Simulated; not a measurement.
# Mo, CAM-B3LYP: a self-consistent calculation at fixed positions

Program: an electronic-structure code (development build), plane waves with its own PAW datasets. The system is an isolated atom, molecule or cluster in a periodic box.

## Input

Lengths are in Å, energies in eV and positions fractional. Keys for the starting density, mixing and convergence are left out.

```yaml
crystal:
  lattice:
    - [8.051498, 0.0, 0.0]
    - [0.0, 8.258514, 0.0]
    - [0.0, 0.0, 8.5854]
  atoms:
    - { symbol: Mo, position: [0.5, 0.5, 0.5], spin: 6.0 }
kpoints:
  mp_grid: { grid: [1, 1, 1], shift: [0, 0, 0] }
magnetization:
  spin_polarized: true
scf:
  occupations: { method: fermi_dirac, width: 0.0318 }
hamiltonian:
  pseudopotentials: { kind: paw }
  xc: cam_b3lyp
basis:
  ecutwfc: 420
```

## Result

- Free energy: -4966.2788 eV per cell, -4966.2788 eV per atom (its zero depends on the PAW datasets)
- Valence electrons: 14
- k-points at the start of the run: 1
- Spin: collinear
- Total spin moment of the cell: about 6.0 μB

Electrons near each atom are the smooth valence density's integral over a sphere (radii in Å: Mo 1.40). The spheres may overlap, only waves up to 11 Å⁻¹ are summed, and the values aren't ionic charges. The spin moments are the program's own, from other spheres that don't overlap.

| Atom | Electrons | Spin moment, μB |
|---|---|---|
| Mo 1 | 12.25 | 5.96 |

Long-wave Fourier components of the smooth valence density, as its integral over the cell times exp(-iG·r), in electrons:

| h k l | d, Å | Re | Im |
|---|---|---|---|
| 0 0 1 | 8.585 | -12.8 | 0.00 |
| 0 1 0 | 8.258 | -12.7 | 0.00 |
| 1 0 0 | 8.052 | -12.7 | 0.00 |
| 0 1 1 | 5.952 | 11.8 | 0.00 |
| 0 1 -1 | 5.952 | 11.8 | 0.00 |
| 1 0 1 | 5.873 | 11.7 | 0.00 |
| 1 0 -1 | 5.873 | 11.7 | 0.00 |
| 1 1 0 | 5.765 | 11.6 | 0.00 |
| 1 -1 0 | 5.765 | 11.6 | 0.00 |
| 1 1 1 | 4.786 | -10.8 | 0.00 |
| 1 1 -1 | 4.786 | -10.8 | 0.00 |
| 1 -1 1 | 4.786 | -10.8 | 0.00 |
| 1 -1 -1 | 4.786 | -10.8 | 0.00 |
| 0 0 2 | 4.293 | 10.2 | 0.00 |

This state isn't known to be the ground state.
